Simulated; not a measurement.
# La3Os2Au10, r2SCAN: a self-consistent calculation at fixed positions

Program: an electronic-structure code (development build), plane waves with its own PAW datasets. The cell is a known structure type with other elements put in, then strained and with its atoms displaced. It was generated, and needn't be a real material.

## Input

Lengths are in Å, energies in eV and positions fractional. Keys for the starting density, mixing and convergence are left out.

```yaml
crystal:
  lattice:
    - [4.327892, 4.474942, -0.051908]
    - [4.619439, -4.764585, -0.01479]
    - [3.476925, -0.081599, -7.270191]
  atoms:
    - { symbol: La, position: [0.504091, 0.501361, 0.999168] }
    - { symbol: La, position: [0.241611, 0.757095, 0.50041] }
    - { symbol: La, position: [0.764357, 0.246829, 0.494666] }
    - { symbol: Os, position: [0.134859, 0.130886, 0.822404] }
    - { symbol: Os, position: [0.864753, 0.867576, 0.179661] }
    - { symbol: Au, position: [0.856472, 0.857921, 0.899258] }
    - { symbol: Au, position: [0.139968, 0.144937, 0.09947] }
    - { symbol: Au, position: [0.375771, 0.893153, 0.788865] }
    - { symbol: Au, position: [0.099707, 0.626496, 0.210193] }
    - { symbol: Au, position: [0.618725, 0.101468, 0.210754] }
    - { symbol: Au, position: [0.904855, 0.377859, 0.790977] }
    - { symbol: Au, position: [0.402701, 0.402246, 0.719353] }
    - { symbol: Au, position: [0.593179, 0.597626, 0.282272] }
    - { symbol: Au, position: [0.174422, 0.172233, 0.527676] }
    - { symbol: Au, position: [0.819297, 0.825848, 0.480292] }
kpoints:
  mp_grid: { grid: [3, 3, 3], shift: [0.5, 0.5, 0.0] }
magnetization:
  spin_polarized: false
scf:
  occupations: { method: fermi_dirac }
  lower_state_search: "off"
hamiltonian:
  pseudopotentials: { kind: paw }
  xc: r2scan
basis:
  ecutwfc: 500
```

## Result

- Free energy: -173207.5570 eV per cell, -11547.1705 eV per atom (its zero depends on the PAW datasets)
- Energy extrapolated to zero smearing: -173207.4459 eV per cell
- Valence electrons: 255
- k-points at the start of the run: 14
- Spin: not polarised

Electrons near each atom are the smooth valence density's integral over a sphere (radii in Å: La 1.40, Os 1.40, Au 1.40). The spheres may overlap, only waves up to 11 Å⁻¹ are summed, and the values aren't ionic charges.

| Atom | Electrons |
|---|---|
| La 1 | 8.48 |
| La 2 | 8.39 |
| La 3 | 8.38 |
| Os 4 | 16.76 |
| Os 5 | 16.67 |
| Au 6 | 18.44 |
| Au 7 | 18.45 |
| Au 8 | 18.26 |
| Au 9 | 18.31 |
| Au 10 | 18.27 |
| Au 11 | 18.30 |
| Au 12 | 18.47 |
| Au 13 | 18.47 |
| Au 14 | 18.33 |
| Au 15 | 18.27 |

Long-wave Fourier components of the smooth valence density, as its integral over the cell times exp(-iG·r), in electrons:

| h k l | d, Å | Re | Im |
|---|---|---|---|
| 0 0 1 | 7.244 | 7.64 | 0.67 |
| 0 1 0 | 6.250 | 22.8 | 0.84 |
| 1 0 0 | 5.882 | 22.3 | -0.43 |
| 0 1 1 | 5.787 | 35.0 | -0.47 |
| 1 0 1 | 5.535 | 36.9 | 0.79 |
| 1 -1 0 | 4.612 | 49.2 | 1.30 |
| 1 1 1 | 4.430 | 38.1 | -0.25 |
| 0 1 -1 | 4.101 | -18.0 | -0.36 |
| 1 1 0 | 4.016 | -7.19 | -0.91 |
| 1 0 -1 | 3.975 | -18.0 | -1.19 |
| 1 -1 1 | 3.906 | 2.14 | 0.80 |
| 1 -1 -1 | 3.875 | 2.91 | -1.17 |
| 0 1 2 | 3.720 | 2.47 | -1.45 |
| 1 0 2 | 3.664 | 2.25 | 0.77 |

This state isn't known to be the ground state.
